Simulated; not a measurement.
# Mg2In2, r2SCAN: a self-consistent calculation at fixed positions

Program: an electronic-structure code (development build), plane waves with its own PAW datasets. The cell is a known structure type with other elements put in, at an estimated volume, with no exact symmetry. It was generated, and needn't be a real material.

## Input

Lengths are in Å, energies in eV and positions fractional. Keys for the starting density, mixing and convergence are left out.

```yaml
crystal:
  lattice:
    - [4.48275947, -0.00917537, 0.13241835]
    - [-0.00917537, 4.70416247, 0.07228817]
    - [0.12698268, 0.06932045, 4.34468687]
  atoms:
    - { symbol: Mg, position: [0.894194, 0.500677, 0.467051] }
    - { symbol: Mg, position: [0.585585, 0.992962, 0.523078] }
    - { symbol: In, position: [0.015109, 0.994082, 0.075045] }
    - { symbol: In, position: [0.602285, 0.423294, 0.014096] }
kpoints:
  mp_grid: { grid: [4, 4, 4], shift: [0.5, 0.5, 0.5] }
magnetization:
  spin_polarized: false
scf:
  occupations: { method: fermi_dirac }
  lower_state_search: "off"
hamiltonian:
  pseudopotentials: { kind: paw }
  xc: r2scan
basis:
  ecutwfc: 500
```

## Result

- Free energy: -15075.1951 eV per cell, -3768.7988 eV per atom (its zero depends on the PAW datasets)
- Energy extrapolated to zero smearing: -15075.1632 eV per cell
- Valence electrons: 46
- k-points at the start of the run: 32
- Spin: not polarised

Electrons near each atom are the smooth valence density's integral over a sphere (radii in Å: Mg 1.40, In 1.40). The spheres may overlap, only waves up to 11 Å⁻¹ are summed, and the values aren't ionic charges.

| Atom | Electrons |
|---|---|
| Mg 1 | 9.15 |
| Mg 2 | 8.98 |
| In 3 | 11.55 |
| In 4 | 11.65 |

Long-wave Fourier components of the smooth valence density, as the integral over the cell of the density times exp(-iG·r), in electrons:

| h k l | d, Å | Re | Im |
|---|---|---|---|
| 0 1 0 | 4.702 | 1.13 | -3.95 |
| 1 0 0 | 4.477 | 1.32 | 14.4 |
| 0 0 1 | 4.338 | 2.37 | -5.82 |
| 1 -1 0 | 3.251 | -0.25 | -8.97 |
| 0 1 1 | 3.240 | -0.24 | -4.27 |
| 1 1 0 | 3.234 | 3.95 | -2.79 |
| 1 0 1 | 3.211 | 1.80 | -9.21 |
| 0 1 -1 | 3.139 | 0.19 | -3.25 |
| 1 0 -1 | 3.027 | 0.78 | 0.89 |
| 1 1 1 | 2.676 | 22.0 | -3.98 |
| 1 -1 1 | 2.628 | 16.9 | -9.22 |
| 1 -1 -1 | 2.576 | 21.2 | -3.24 |
| 1 1 -1 | 2.516 | 23.9 | 2.67 |
| 0 2 0 | 2.351 | 21.6 | 5.72 |

This state isn't known to be the ground state.
